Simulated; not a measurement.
# O6Ti2La2, r2SCAN +U: a self-consistent calculation at fixed positions

Program: an electronic-structure code (development build), plane waves with its own PAW datasets. The cell matches entry 4124868 of the Crystallography Open Database, at 0.981 times its volume per atom.

## Input

Lengths are in Å, energies in eV and positions fractional. Keys for the starting density, mixing and convergence are left out.

```yaml
crystal:
  lattice:
    - [3.89477838, 0.0, 0.0]
    - [0.0, 7.78955677, 0.0]
    - [0.0, 0.0, 3.89477838]
  atoms:
    - { symbol: O, position: [0.5, 0.25, 0.0] }
    - { symbol: O, position: [0.5, 0.75, 0.0] }
    - { symbol: O, position: [0.0, 0.25, 0.5] }
    - { symbol: O, position: [0.0, 0.75, 0.5] }
    - { symbol: O, position: [0.5, 0.0, 0.5] }
    - { symbol: O, position: [0.5, 0.5, 0.5] }
    - { symbol: Ti, position: [0.5, 0.25, 0.5] }
    - { symbol: Ti, position: [0.5, 0.75, 0.5] }
    - { symbol: La, position: [0.0, 0.0, 0.0] }
    - { symbol: La, position: [0.0, 0.5, 0.0] }
kpoints:
  mp_grid: { grid: [5, 3, 5], shift: [0.0, 0.0, 0.0] }
magnetization:
  spin_polarized: true
scf:
  occupations: { method: fermi_dirac, width: 0.0866 }
hamiltonian:
  pseudopotentials: { kind: paw }
  xc: r2scan
  hubbard:
    projectors: all-electron-ortho-atomic
    sites: [{ species: Ti, l: d, u_eff: 4.05 }]
basis:
  ecutwfc: 500
```

## Result

- Free energy: -20962.3991 eV per cell, -2096.2399 eV per atom (its zero depends on the PAW datasets)
- Energy extrapolated to zero smearing: -20962.3951 eV per cell
- Valence electrons: 82
- k-points at the start of the run: 38 (the crystal's symmetry wasn't imposed)
- Spin: collinear
- Total spin moment of the cell: about 0.0 μB

Electrons near each atom are the smooth valence density's integral over a sphere (radii in Å: O 0.95, Ti 1.40, La 1.40). The spheres may overlap, only waves up to 11 Å⁻¹ are summed, and the values aren't ionic charges. The spin moments are the program's own, from other spheres that don't overlap.

| Atom | Electrons | Spin moment, μB |
|---|---|---|
| O 1 | 5.83 | 0.01 |
| O 2 | 5.83 | -0.01 |
| O 3 | 5.83 | 0.01 |
| O 4 | 5.83 | -0.01 |
| O 5 | 5.83 | 0.00 |
| O 6 | 5.83 | 0.00 |
| Ti 7 | 12.25 | -0.64 |
| Ti 8 | 12.25 | 0.64 |
| La 9 | 8.09 | 0.00 |
| La 10 | 8.09 | 0.00 |

Long-wave Fourier components of the smooth valence density, as its integral over the cell times exp(-iG·r), in electrons:

| h k l | d, Å | Re | Im |
|---|---|---|---|
| 0 2 0 | 3.895 | -16.1 | 0.00 |
| 0 0 1 | 3.895 | -16.2 | 0.00 |
| 1 0 0 | 3.895 | -16.2 | 0.00 |
| 0 2 1 | 2.754 | 11.7 | 0.00 |
| 0 2 -1 | 2.754 | 11.7 | 0.00 |
| 1 2 0 | 2.754 | 11.7 | 0.00 |
| 1 -2 0 | 2.754 | 11.7 | 0.00 |
| 1 0 1 | 2.754 | 11.8 | 0.00 |
| 1 0 -1 | 2.754 | 11.8 | 0.00 |
| 1 1 1 | 2.596 | 0.00 | 0.18 |
| 1 1 -1 | 2.596 | 0.00 | -0.18 |
| 1 -1 1 | 2.596 | 0.00 | -0.18 |
| 1 -1 -1 | 2.596 | 0.00 | 0.18 |
| 1 2 1 | 2.249 | 14.5 | 0.00 |

This state isn't known to be the ground state.
